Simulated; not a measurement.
# TiI6, r2SCAN: a self-consistent calculation at fixed positions

Program: an electronic-structure code (development build), plane waves with its own PAW datasets. The cell is a known structure type with other elements put in, then strained and with its atoms displaced. It was generated, and needn't be a real material.

## Input

Lengths are in Å, energies in eV and positions fractional. Keys for the starting density, mixing and convergence are left out.

```yaml
crystal:
  lattice:
    - [3.356654, 5.955069, -0.057589]
    - [-3.795795, 6.208608, -0.032083]
    - [-3.672709, 2.106763, 6.8131]
  atoms:
    - { symbol: Ti, position: [0.001583, 0.98744, 0.0016] }
    - { symbol: I, position: [0.384286, 0.81321, 0.237566] }
    - { symbol: I, position: [0.793838, 0.131805, 0.247454] }
    - { symbol: I, position: [0.071584, 0.562631, 0.219683] }
    - { symbol: I, position: [0.624114, 0.148633, 0.753961] }
    - { symbol: I, position: [0.22248, 0.869169, 0.74685] }
    - { symbol: I, position: [0.923918, 0.45278, 0.745049] }
kpoints:
  mp_grid: { grid: [3, 4, 3], shift: [0.0, 0.0, 0.0] }
magnetization:
  spin_polarized: false
scf:
  occupations: { method: tetrahedron }
  lower_state_search: "off"
hamiltonian:
  pseudopotentials: { kind: paw }
  xc: r2scan
basis:
  ecutwfc: 500
```

## Result

- Free energy: -47675.1555 eV per cell, -6810.7365 eV per atom (its zero depends on the PAW datasets)
- Valence electrons: 114
- k-points at the start of the run: 19
- Spin: not polarised

Electrons near each atom are the smooth valence density's integral over a sphere (radii in Å: Ti 1.40, I 1.40). The spheres may overlap, only waves up to 11 Å⁻¹ are summed, and the values aren't ionic charges.

| Atom | Electrons |
|---|---|
| Ti 1 | 10.93 |
| I 2 | 15.08 |
| I 3 | 15.03 |
| I 4 | 15.09 |
| I 5 | 15.05 |
| I 6 | 15.02 |
| I 7 | 15.02 |

Long-wave Fourier components of the smooth valence density, as its integral over the cell times exp(-iG·r), in electrons:

| h k l | d, Å | Re | Im |
|---|---|---|---|
| 0 0 1 | 6.815 | 14.5 | 0.22 |
| 0 1 1 | 6.067 | 22.2 | 4.65 |
| 1 1 0 | 5.842 | 21.9 | 0.65 |
| 1 0 0 | 5.709 | 21.2 | 0.52 |
| 0 1 0 | 5.399 | 16.2 | 3.68 |
| 1 0 -1 | 5.186 | 14.8 | -0.48 |
| 1 1 1 | 5.186 | 15.5 | -1.74 |
| 0 1 2 | 3.981 | 5.99 | 2.43 |
| 1 1 -1 | 3.938 | 1.47 | 5.97 |
| 1 0 1 | 3.856 | 5.56 | -2.12 |
| 1 2 1 | 3.634 | -24.5 | -0.40 |
| 1 -1 -1 | 3.569 | -23.2 | 2.17 |
| 0 1 -1 | 3.440 | -3.72 | 0.13 |
| 2 1 0 | 3.417 | -23.8 | 0.05 |

This state isn't known to be the ground state.
